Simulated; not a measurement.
# LaB6, PBE: a self-consistent calculation at fixed positions

Program: an electronic-structure code (development build), plane waves with its own PAW datasets. The cell is a slab in vacuum. It was generated, and needn't be a real material.

## Input

Lengths are in Å, energies in eV and positions fractional. Keys for the starting density, mixing and convergence are left out.

```yaml
crystal:
  lattice:
    - [4.199035, 0.0, 0.0]
    - [-0.099609, 4.142506, 0.0]
    - [0.0, 0.0, 13.434313]
  atoms:
    - { symbol: La, position: [0.002376, 0.019534, 0.283338] }
    - { symbol: B, position: [0.189235, 0.513771, 0.144805] }
    - { symbol: B, position: [0.773808, 0.502538, 0.133596] }
    - { symbol: B, position: [0.476663, 0.22681, 0.117192] }
    - { symbol: B, position: [0.467992, 0.83523, 0.119117] }
    - { symbol: B, position: [0.487241, 0.489068, 0.034356] }
    - { symbol: B, position: [0.536398, 0.53375, 0.225331] }
kpoints:
  mp_grid: { grid: [4, 4, 1], shift: [0.5, 0.5, 0.0] }
magnetization:
  spin_polarized: false
scf:
  occupations: { method: fermi_dirac }
  lower_state_search: "off"
hamiltonian:
  pseudopotentials: { kind: paw }
  xc: pbe
basis:
  ecutwfc: 420
```

## Result

- Free energy: -7182.6933 eV per cell, -1026.0990 eV per atom (its zero depends on the PAW datasets)
- Energy extrapolated to zero smearing: -7182.6264 eV per cell
- Valence electrons: 29
- k-points at the start of the run: 8
- Spin: not polarised

Electrons near each atom are the smooth valence density's integral over a sphere (radii in Å: La 1.40, B 1.15). The spheres may overlap, only waves up to 11 Å⁻¹ are summed, and the values aren't ionic charges.

| Atom | Electrons |
|---|---|
| La 1 | 8.13 |
| B 2 | 3.31 |
| B 3 | 3.53 |
| B 4 | 3.72 |
| B 5 | 3.25 |
| B 6 | 3.01 |
| B 7 | 3.14 |

Long-wave Fourier components of the smooth valence density, as its integral over the cell times exp(-iG·r), in electrons:

| h k l | d, Å | Re | Im |
|---|---|---|---|
| 0 0 1 | 13.434 | 9.24 | -21.9 |
| 0 0 2 | 6.717 | -8.59 | -8.69 |
| 0 0 3 | 4.478 | -1.74 | 0.68 |
| 1 0 0 | 4.198 | -0.88 | -0.35 |
| 0 1 0 | 4.143 | -0.67 | -0.49 |
| 1 0 1 | 4.007 | -5.50 | -1.93 |
| 1 0 -1 | 4.007 | -5.26 | 1.11 |
| 0 1 1 | 3.959 | -5.00 | -1.13 |
| 0 1 -1 | 3.959 | -4.35 | 1.10 |
| 1 0 2 | 3.560 | -5.46 | 5.43 |
| 1 0 -2 | 3.560 | -4.66 | -5.97 |
| 0 1 2 | 3.526 | -3.48 | 5.48 |
| 0 1 -2 | 3.526 | -3.85 | -5.40 |
| 0 0 4 | 3.359 | -0.63 | -3.38 |

This state isn't known to be the ground state.
